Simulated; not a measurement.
# PbSi, r2SCAN50: a self-consistent calculation at fixed positions

Program: an electronic-structure code (development build), plane waves with its own PAW datasets. The system is an isolated atom, molecule or cluster in a periodic box.

## Input

Lengths are in Å, energies in eV and positions fractional. Keys for the starting density, mixing and convergence are left out.

```yaml
crystal:
  lattice:
    - [10.052219, 0.0, 0.0]
    - [0.0, 10.052219, 0.0]
    - [0.0, 0.0, 10.052219]
  atoms:
    - { symbol: Pb, position: [0.5, 0.5, 0.365921638], spin: 1.0 }
    - { symbol: Si, position: [0.5, 0.5, 0.634078362], spin: 1.0 }
kpoints:
  mp_grid: { grid: [1, 1, 1], shift: [0, 0, 0] }
magnetization:
  spin_polarized: true
scf:
  occupations: { method: fermi_dirac }
hamiltonian:
  pseudopotentials: { kind: paw }
  xc: r2scan50
basis:
  ecutwfc: 500
```

## Result

- Free energy: -12549.6270 eV per cell, -6274.8135 eV per atom (its zero depends on the PAW datasets)
- Energy extrapolated to zero smearing: -12549.6270 eV per cell
- Valence electrons: 18
- k-points at the start of the run: 1
- Spin: collinear
- Total spin moment of the cell: about 2.0 μB

Electrons near each atom are the smooth valence density's integral over a sphere (radii in Å: Pb 1.40, Si 1.40). The spheres may overlap, only waves up to 11 Å⁻¹ are summed, and the values aren't ionic charges. The spin moments are the program's own, from other spheres that don't overlap.

| Atom | Electrons | Spin moment, μB |
|---|---|---|
| Pb 1 | 11.91 | 0.15 |
| Si 2 | 2.71 | 0.39 |

Long-wave Fourier components of the smooth valence density, as its integral over the cell times exp(-iG·r), in electrons:

| h k l | d, Å | Re | Im |
|---|---|---|---|
| 0 0 1 | 10.052 | -11.0 | -6.93 |
| 0 1 0 | 10.052 | -16.6 | 0.00 |
| 1 0 0 | 10.052 | -16.6 | 0.00 |
| 0 1 1 | 7.108 | 10.2 | 6.69 |
| 0 1 -1 | 7.108 | 10.2 | -6.69 |
| 1 0 1 | 7.108 | 10.2 | 6.69 |
| 1 0 -1 | 7.108 | 10.2 | -6.69 |
| 1 1 0 | 7.108 | 15.4 | 0.00 |
| 1 -1 0 | 7.108 | 15.4 | 0.00 |
| 1 1 1 | 5.804 | -9.45 | -6.46 |
| 1 1 -1 | 5.804 | -9.45 | 6.46 |
| 1 -1 1 | 5.804 | -9.45 | -6.46 |
| 1 -1 -1 | 5.804 | -9.45 | 6.46 |
| 0 0 2 | 5.026 | -1.37 | 8.18 |

This state isn't known to be the ground state.
